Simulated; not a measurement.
# Gd2Co4, PBE: a self-consistent calculation at fixed positions

Program: an electronic-structure code (development build), plane waves with its own PAW datasets. The cell is a known structure type with other elements put in, at an estimated volume. It was generated, and needn't be a real material.

## Input

Lengths are in Å, energies in eV and positions fractional. Keys for the starting density, mixing and convergence are left out.

```yaml
crystal:
  lattice:
    - [0.0, 3.627131, 3.627131]
    - [3.627131, 0.0, 3.627131]
    - [3.627131, 3.627131, 0.0]
  atoms:
    - { symbol: Gd, position: [0.0, 0.0, 0.0] }
    - { symbol: Gd, position: [0.25, 0.25, 0.25] }
    - { symbol: Co, position: [0.625, 0.625, 0.625] }
    - { symbol: Co, position: [0.125, 0.625, 0.625] }
    - { symbol: Co, position: [0.625, 0.625, 0.125] }
    - { symbol: Co, position: [0.625, 0.125, 0.625] }
kpoints:
  mp_grid: { grid: [4, 4, 4], shift: [0.0, 0.0, 0.0] }
magnetization:
  spin_polarized: false
scf:
  occupations: { method: fermi_dirac, width: 0.1229 }
  lower_state_search: "off"
hamiltonian:
  pseudopotentials: { kind: paw }
  xc: pbe
basis:
  ecutwfc: 420
```

## Result

- Free energy: -39156.3623 eV per cell, -6526.0604 eV per atom (its zero depends on the PAW datasets)
- Energy extrapolated to zero smearing: -39155.2187 eV per cell
- Valence electrons: 104
- k-points at the start of the run: 8
- Spin: not polarised

Electrons near each atom are the smooth valence density's integral over a sphere (radii in Å: Gd 1.40, Co 1.39). The spheres may overlap, only waves up to 11 Å⁻¹ are summed, and the values aren't ionic charges.

| Atom | Electrons |
|---|---|
| Gd 1 | 16.07 |
| Gd 2 | 16.07 |
| Co 3 | 16.72 |
| Co 4 | 16.72 |
| Co 5 | 16.72 |
| Co 6 | 16.72 |

Long-wave Fourier components of the smooth valence density, as its integral over the cell times exp(-iG·r), in electrons:

| h k l | d, Å | Re | Im |
|---|---|---|---|
| 0 0 1 | 4.188 | -7.16 | 7.16 |
| 0 1 0 | 4.188 | -7.16 | 7.16 |
| 1 0 0 | 4.188 | -7.16 | 7.16 |
| 1 1 1 | 4.188 | -7.16 | -7.16 |
| 0 1 -1 | 2.565 | 18.0 | 0.00 |
| 1 0 -1 | 2.565 | 18.0 | 0.00 |
| 1 1 2 | 2.565 | 18.0 | 0.00 |
| 1 2 1 | 2.565 | 18.0 | 0.00 |
| 1 -1 0 | 2.565 | 18.0 | 0.00 |
| 2 1 1 | 2.565 | 18.0 | 0.00 |
| 0 1 2 | 2.187 | 22.0 | 22.0 |
| 0 2 1 | 2.187 | 22.0 | 22.0 |
| 1 0 2 | 2.187 | 22.0 | 22.0 |
| 1 1 -1 | 2.187 | 22.0 | -22.0 |

This state isn't known to be the ground state.
